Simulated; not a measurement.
# As4Nb5Pd4, PBE: a self-consistent calculation at fixed positions

Program: an electronic-structure code (development build), plane waves with its own PAW datasets. The cell is disordered. It was generated, and needn't be a real material.

## Input

Lengths are in Å, energies in eV and positions fractional. Keys for the starting density, mixing and convergence are left out.

```yaml
crystal:
  lattice:
    - [5.393703, -0.981296, -4.603127]
    - [1.060035, 5.8327, 1.433703]
    - [1.675882, 0.405508, 5.807278]
  atoms:
    - { symbol: As, position: [0.731083, 0.113074, 0.38278] }
    - { symbol: As, position: [0.285175, 0.460358, 0.624996] }
    - { symbol: As, position: [0.612426, 0.26528, 0.605499] }
    - { symbol: As, position: [0.391228, 0.049512, 0.346806] }
    - { symbol: Nb, position: [0.487588, 0.85863, 0.089763] }
    - { symbol: Nb, position: [0.915127, 0.345439, 0.081547] }
    - { symbol: Nb, position: [0.157404, 0.930078, 0.598483] }
    - { symbol: Nb, position: [0.621998, 0.68235, 0.633242] }
    - { symbol: Pd, position: [0.044179, 0.210774, 0.783006] }
    - { symbol: Pd, position: [0.296199, 0.445404, 0.06407] }
    - { symbol: Pd, position: [0.806598, 0.935882, 0.956284] }
    - { symbol: Pd, position: [0.14759, 0.721294, 0.18855] }
    - { symbol: Nb, position: [0.865972, 0.596031, 0.401331] }
kpoints:
  mp_grid: { grid: [3, 3, 4], shift: [0.5, 0.5, 0.5] }
magnetization:
  spin_polarized: false
scf:
  occupations: { method: fermi_dirac }
  lower_state_search: "off"
hamiltonian:
  pseudopotentials: { kind: paw }
  xc: pbe
basis:
  ecutwfc: 420
```

## Result

- Free energy: -70073.3923 eV per cell, -5390.2609 eV per atom (its zero depends on the PAW datasets)
- Energy extrapolated to zero smearing: -70073.2110 eV per cell
- Valence electrons: 197
- k-points at the start of the run: 18
- Spin: not polarised

Electrons near each atom are the smooth valence density's integral over a sphere (radii in Å: As 1.40, Nb 1.40, Pd 1.40). The spheres may overlap, only waves up to 11 Å⁻¹ are summed, and the values aren't ionic charges.

| Atom | Electrons |
|---|---|
| As 1 | 14.57 |
| As 2 | 14.33 |
| As 3 | 14.56 |
| As 4 | 14.76 |
| Nb 5 | 11.46 |
| Nb 6 | 11.29 |
| Nb 7 | 11.25 |
| Nb 8 | 11.50 |
| Pd 9 | 17.67 |
| Pd 10 | 17.52 |
| Pd 11 | 17.67 |
| Pd 12 | 17.62 |
| Nb 13 | 11.39 |

Long-wave Fourier components of the smooth valence density, as its integral over the cell times exp(-iG·r), in electrons:

| h k l | d, Å | Re | Im |
|---|---|---|---|
| 1 0 0 | 6.505 | 5.02 | -5.83 |
| 0 1 0 | 5.741 | 6.28 | -8.03 |
| 0 0 1 | 5.243 | -4.07 | -6.20 |
| 1 0 -1 | 5.203 | 23.1 | -13.2 |
| 1 -1 -1 | 4.646 | 25.6 | -2.04 |
| 0 1 1 | 4.641 | 17.8 | 5.30 |
| 1 -1 0 | 4.331 | -10.1 | 22.7 |
| 1 1 0 | 4.278 | 1.66 | 18.5 |
| 1 0 1 | 3.469 | 11.2 | -1.80 |
| 2 0 -1 | 3.435 | -17.8 | 13.1 |
| 0 1 -1 | 3.390 | -19.0 | 13.2 |
| 1 1 -1 | 3.367 | -16.8 | -4.78 |
| 2 -1 -1 | 3.271 | 3.79 | -10.9 |
| 1 1 1 | 3.265 | 8.11 | 13.3 |

This state isn't known to be the ground state.
